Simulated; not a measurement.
# CsHgRb3, PBE: a self-consistent calculation at fixed positions

Program: an electronic-structure code (development build), plane waves with its own PAW datasets. The cell is a known structure type with other elements put in, at an estimated volume. It was generated, and needn't be a real material.

## Input

Lengths are in Å, energies in eV and positions fractional. Keys for the starting density, mixing and convergence are left out.

```yaml
crystal:
  lattice:
    - [5.741459, 0.0, 0.0]
    - [0.0, 5.741459, 0.0]
    - [0.0, 0.0, 5.741459]
  atoms:
    - { symbol: Cs, position: [0.0, 0.0, 0.0] }
    - { symbol: Hg, position: [0.5, 0.5, 0.5] }
    - { symbol: Rb, position: [0.0, 0.5, 0.5] }
    - { symbol: Rb, position: [0.5, 0.0, 0.5] }
    - { symbol: Rb, position: [0.5, 0.5, 0.0] }
kpoints:
  mp_grid: { grid: [3, 3, 3], shift: [0.0, 0.0, 0.0] }
magnetization:
  spin_polarized: false
scf:
  occupations: { method: fermi_dirac }
  lower_state_search: "off"
hamiltonian:
  pseudopotentials: { kind: paw }
  xc: pbe
basis:
  ecutwfc: 420
```

## Result

- Free energy: -29282.2022 eV per cell, -5856.4404 eV per atom (its zero depends on the PAW datasets)
- Energy extrapolated to zero smearing: -29282.1477 eV per cell
- Valence electrons: 56
- k-points at the start of the run: 4
- Spin: not polarised

Electrons near each atom are the smooth valence density's integral over a sphere (radii in Å: Cs 1.40, Hg 1.40, Rb 1.40). The spheres may overlap, only waves up to 11 Å⁻¹ are summed, and the values aren't ionic charges.

| Atom | Electrons |
|---|---|
| Cs 1 | 6.69 |
| Hg 2 | 18.85 |
| Rb 3 | 7.58 |
| Rb 4 | 7.58 |
| Rb 5 | 7.58 |

Long-wave Fourier components of the smooth valence density, as its integral over the cell times exp(-iG·r), in electrons:

| h k l | d, Å | Re | Im |
|---|---|---|---|
| 0 0 1 | 5.742 | -18.1 | 0.00 |
| 0 1 0 | 5.742 | -18.1 | 0.00 |
| 1 0 0 | 5.742 | -18.1 | 0.00 |
| 0 1 1 | 4.060 | 14.4 | 0.00 |
| 0 1 -1 | 4.060 | 14.4 | 0.00 |
| 1 0 1 | 4.060 | 14.4 | 0.00 |
| 1 0 -1 | 4.060 | 14.4 | 0.00 |
| 1 1 0 | 4.060 | 14.4 | 0.00 |
| 1 -1 0 | 4.060 | 14.4 | 0.00 |
| 1 1 1 | 3.315 | 3.97 | 0.00 |
| 1 1 -1 | 3.315 | 3.97 | 0.00 |
| 1 -1 1 | 3.315 | 3.97 | 0.00 |
| 1 -1 -1 | 3.315 | 3.97 | 0.00 |
| 0 0 2 | 2.871 | 26.4 | 0.00 |

This state isn't known to be the ground state.
